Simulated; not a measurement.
# Br12Cr4Cs4, PBE: a self-consistent calculation at fixed positions

Program: an electronic-structure code (development build), plane waves with its own PAW datasets. The cell is strained, with displaced atoms. It was generated, and needn't be a real material.

## Input

Lengths are in Å, energies in eV and positions fractional. Keys for the starting density, mixing and convergence are left out.

```yaml
crystal:
  lattice:
    - [3.651629, 6.35699, 0.110791]
    - [-3.797841, 6.441406, -0.016655]
    - [0.218546, 0.093199, 13.03985]
  atoms:
    - { symbol: Br, position: [0.166218, 0.67883, 0.14461] }
    - { symbol: Br, position: [0.166956, 0.668769, 0.625456] }
    - { symbol: Br, position: [0.324985, 0.869902, 0.383838] }
    - { symbol: Br, position: [0.339514, 0.8159, 0.880251] }
    - { symbol: Br, position: [0.142602, 0.173838, 0.137928] }
    - { symbol: Br, position: [0.167969, 0.149848, 0.642869] }
    - { symbol: Br, position: [0.829561, 0.3378, 0.381065] }
    - { symbol: Br, position: [0.819804, 0.324568, 0.875326] }
    - { symbol: Br, position: [0.672249, 0.172434, 0.140435] }
    - { symbol: Br, position: [0.684778, 0.134268, 0.643497] }
    - { symbol: Br, position: [0.836855, 0.831206, 0.391427] }
    - { symbol: Br, position: [0.833108, 0.834986, 0.870082] }
    - { symbol: Cr, position: [0.011258, 0.039795, 0.508197] }
    - { symbol: Cr, position: [0.02849, 0.001616, 0.002001] }
    - { symbol: Cr, position: [0.99182, 0.009797, 0.231539] }
    - { symbol: Cr, position: [0.016696, 0.983631, 0.748868] }
    - { symbol: Cs, position: [0.336215, 0.305134, 0.347342] }
    - { symbol: Cs, position: [0.310913, 0.33588, 0.885346] }
    - { symbol: Cs, position: [0.68949, 0.625634, 0.139974] }
    - { symbol: Cs, position: [0.656823, 0.672054, 0.628504] }
kpoints:
  mp_grid: { grid: [3, 3, 2], shift: [0.0, 0.0, 0.5] }
magnetization:
  spin_polarized: false
scf:
  occupations: { method: fermi_dirac, width: 0.0134 }
  lower_state_search: "off"
hamiltonian:
  pseudopotentials: { kind: paw }
  xc: pbe
basis:
  ecutwfc: 420
```

## Result

- Free energy: -69606.2909 eV per cell, -3480.3145 eV per atom (its zero depends on the PAW datasets)
- Energy extrapolated to zero smearing: -69606.2736 eV per cell
- Valence electrons: 176
- k-points at the start of the run: 9
- Spin: not polarised

Electrons near each atom are the smooth valence density's integral over a sphere (radii in Å: Br 1.40, Cr 1.40, Cs 1.40). The spheres may overlap, only waves up to 11 Å⁻¹ are summed, and the values aren't ionic charges.

| Atom | Electrons |
|---|---|
| Br 1 | 6.14 |
| Br 2 | 6.07 |
| Br 3 | 6.09 |
| Br 4 | 6.10 |
| Br 5 | 6.21 |
| Br 6 | 6.17 |
| Br 7 | 6.08 |
| Br 8 | 6.07 |
| Br 9 | 6.15 |
| Br 10 | 6.09 |
| Br 11 | 6.04 |
| Br 12 | 6.07 |
| Cr 13 | 13.00 |
| Cr 14 | 12.96 |
| Cr 15 | 13.28 |
| Cr 16 | 13.12 |
| Cs 17 | 6.70 |
| Cs 18 | 6.69 |
| Cs 19 | 6.69 |
| Cs 20 | 6.69 |

Long-wave Fourier components of the smooth valence density, as its integral over the cell times exp(-iG·r), in electrons:

| h k l | d, Å | Re | Im |
|---|---|---|---|
| 0 0 1 | 13.033 | 1.25 | -0.47 |
| 0 0 2 | 6.516 | -6.59 | -4.42 |
| 0 1 0 | 6.500 | 49.9 | -3.55 |
| 1 1 0 | 6.397 | 48.2 | -8.42 |
| 1 0 0 | 6.371 | 50.3 | -2.75 |
| 0 1 -1 | 5.869 | 3.08 | -2.45 |
| 1 0 1 | 5.809 | 2.49 | -1.82 |
| 1 1 1 | 5.777 | 2.86 | 3.41 |
| 0 1 1 | 5.766 | -6.78 | 2.35 |
| 1 1 -1 | 5.709 | 4.37 | 1.16 |
| 1 0 -1 | 5.643 | 0.25 | -2.14 |
| 0 1 -2 | 4.654 | -2.37 | 2.98 |
| 1 0 2 | 4.641 | 3.39 | -6.95 |
| 1 1 2 | 4.600 | -2.51 | -14.1 |

This state isn't known to be the ground state.
